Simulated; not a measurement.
# Co4B2, r2SCAN: a self-consistent calculation at fixed positions

Program: an electronic-structure code (development build), plane waves with its own PAW datasets. The cell is strained, with displaced atoms. It was generated, and needn't be a real material.

## Input

Lengths are in Å, energies in eV and positions fractional. Keys for the starting density, mixing and convergence are left out.

```yaml
crystal:
  lattice:
    - [-2.490971, 2.470566, 2.093833]
    - [2.508047, -2.545443, 2.20312]
    - [2.490889, 2.54536, -2.182825]
  atoms:
    - { symbol: Co, position: [0.433374, 0.474271, 0.389243] }
    - { symbol: Co, position: [0.656335, 0.965656, 0.03005] }
    - { symbol: Co, position: [0.081188, 0.083062, 0.672411] }
    - { symbol: Co, position: [0.851925, 0.557082, 0.936361] }
    - { symbol: B, position: [0.028072, 0.530896, 0.540986] }
    - { symbol: B, position: [0.488473, 0.000535, 0.519167] }
kpoints:
  mp_grid: { grid: [6, 6, 5], shift: [0.0, 0.0, 0.5] }
magnetization:
  spin_polarized: false
scf:
  occupations: { method: gaussian, width: 0.0675 }
  lower_state_search: "off"
hamiltonian:
  pseudopotentials: { kind: paw }
  xc: r2scan
basis:
  ecutwfc: 500
```

## Result

- Free energy: -20838.3078 eV per cell, -3473.0513 eV per atom (its zero depends on the PAW datasets)
- Energy extrapolated to zero smearing: -20838.2963 eV per cell
- Valence electrons: 74
- k-points at the start of the run: 92
- Spin: not polarised

Electrons near each atom are the smooth valence density's integral over a sphere (radii in Å: Co 1.39, B 1.15). The spheres may overlap, only waves up to 11 Å⁻¹ are summed, and the values aren't ionic charges.

| Atom | Electrons |
|---|---|
| Co 1 | 17.49 |
| Co 2 | 17.33 |
| Co 3 | 17.41 |
| Co 4 | 17.50 |
| B 5 | 3.17 |
| B 6 | 3.20 |

Long-wave Fourier components of the smooth valence density, as the integral over the cell of the density times exp(-iG·r), in electrons:

| h k l | d, Å | Re | Im |
|---|---|---|---|
| 0 0 1 | 3.540 | 5.73 | 6.74 |
| 1 -1 0 | 3.540 | 14.7 | 3.08 |
| 0 1 -1 | 3.320 | 2.77 | 0.44 |
| 0 1 0 | 3.271 | -1.03 | -0.95 |
| 1 0 -1 | 3.245 | 3.70 | 5.47 |
| 1 0 0 | 3.207 | 0.00 | 9.28 |
| 1 -1 1 | 2.507 | -10.8 | 0.28 |
| 1 -1 -1 | 2.499 | -26.9 | -4.00 |
| 1 1 -1 | 2.147 | -37.4 | 4.52 |
| 1 -2 1 | 2.016 | -5.60 | 30.0 |
| 0 1 -2 | 2.010 | 0.26 | 32.8 |
| 1 -2 0 | 2.003 | -3.46 | 22.9 |
| 1 0 -2 | 1.991 | -4.57 | 23.9 |
| 0 1 1 | 1.977 | 6.50 | 16.2 |

This state isn't known to be the ground state. Spin polarisation was switched off, and a magnetic state may lie much lower.
